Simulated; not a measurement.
# Zn4P4Ca2, r2SCAN: a self-consistent calculation at fixed positions

Program: an electronic-structure code (development build), plane waves with its own PAW datasets. The cell is strained, with displaced atoms. It was generated, and needn't be a real material.

## Input

Lengths are in Å, energies in eV and positions fractional. Keys for the starting density, mixing and convergence are left out.

```yaml
crystal:
  lattice:
    - [6.088539, 3.518659, -0.006248]
    - [-2.027519, 3.515206, 0.002009]
    - [2.023521, 3.516824, 6.903901]
  atoms:
    - { symbol: Zn, position: [0.384199, 0.685648, 0.630581] }
    - { symbol: Zn, position: [0.834052, 0.141721, 0.625665] }
    - { symbol: Zn, position: [0.176834, 0.889017, 0.369492] }
    - { symbol: Zn, position: [0.655024, 0.323239, 0.359173] }
    - { symbol: P, position: [0.036035, 0.332482, 0.294611] }
    - { symbol: P, position: [0.519476, 0.927168, 0.261761] }
    - { symbol: P, position: [0.477767, 0.099384, 0.773057] }
    - { symbol: P, position: [0.986199, 0.638564, 0.716162] }
    - { symbol: Ca, position: [0.966749, 0.949815, 0.019646] }
    - { symbol: Ca, position: [0.473412, 0.538597, 0.944125] }
kpoints:
  mp_grid: { grid: [3, 5, 3], shift: [0.0, 0.5, 0.5] }
magnetization:
  spin_polarized: false
scf:
  occupations: { method: fermi_dirac, width: 0.0988 }
  lower_state_search: "off"
hamiltonian:
  pseudopotentials: { kind: paw }
  xc: r2scan
basis:
  ecutwfc: 500
```

## Result

- Free energy: -19987.9457 eV per cell, -1998.7946 eV per atom (its zero depends on the PAW datasets)
- Energy extrapolated to zero smearing: -19987.9455 eV per cell
- Valence electrons: 88
- k-points at the start of the run: 23
- Spin: not polarised

Electrons near each atom are the smooth valence density's integral over a sphere (radii in Å: Zn 1.40, P 1.39, Ca 1.40). The spheres may overlap, only waves up to 11 Å⁻¹ are summed, and the values aren't ionic charges.

| Atom | Electrons |
|---|---|
| Zn 1 | 11.25 |
| Zn 2 | 11.57 |
| Zn 3 | 11.75 |
| Zn 4 | 11.26 |
| P 5 | 4.79 |
| P 6 | 4.72 |
| P 7 | 4.88 |
| P 8 | 4.60 |
| Ca 9 | 8.38 |
| Ca 10 | 8.73 |

Long-wave Fourier components of the smooth valence density, as its integral over the cell times exp(-iG·r), in electrons:

| h k l | d, Å | Re | Im |
|---|---|---|---|
| 0 0 1 | 6.906 | -14.9 | 1.27 |
| 1 0 0 | 6.271 | -3.97 | 1.13 |
| 1 0 1 | 6.262 | -0.69 | -4.73 |
| 0 1 1 | 3.894 | -8.05 | -0.34 |
| 0 1 0 | 3.892 | 6.78 | 1.96 |
| 1 0 -1 | 3.855 | 1.56 | 3.49 |
| 1 0 2 | 3.849 | 7.25 | -5.36 |
| 2 0 1 | 3.516 | -8.56 | 9.26 |
| 1 1 1 | 3.516 | -16.1 | 7.34 |
| 1 -1 0 | 3.514 | -6.71 | 2.24 |
| 0 0 2 | 3.453 | -1.37 | 3.76 |
| 2 0 0 | 3.136 | 6.86 | 5.03 |
| 1 -1 -1 | 3.134 | 37.6 | -1.06 |
| 1 1 0 | 3.133 | 37.0 | -1.97 |

This state isn't known to be the ground state.
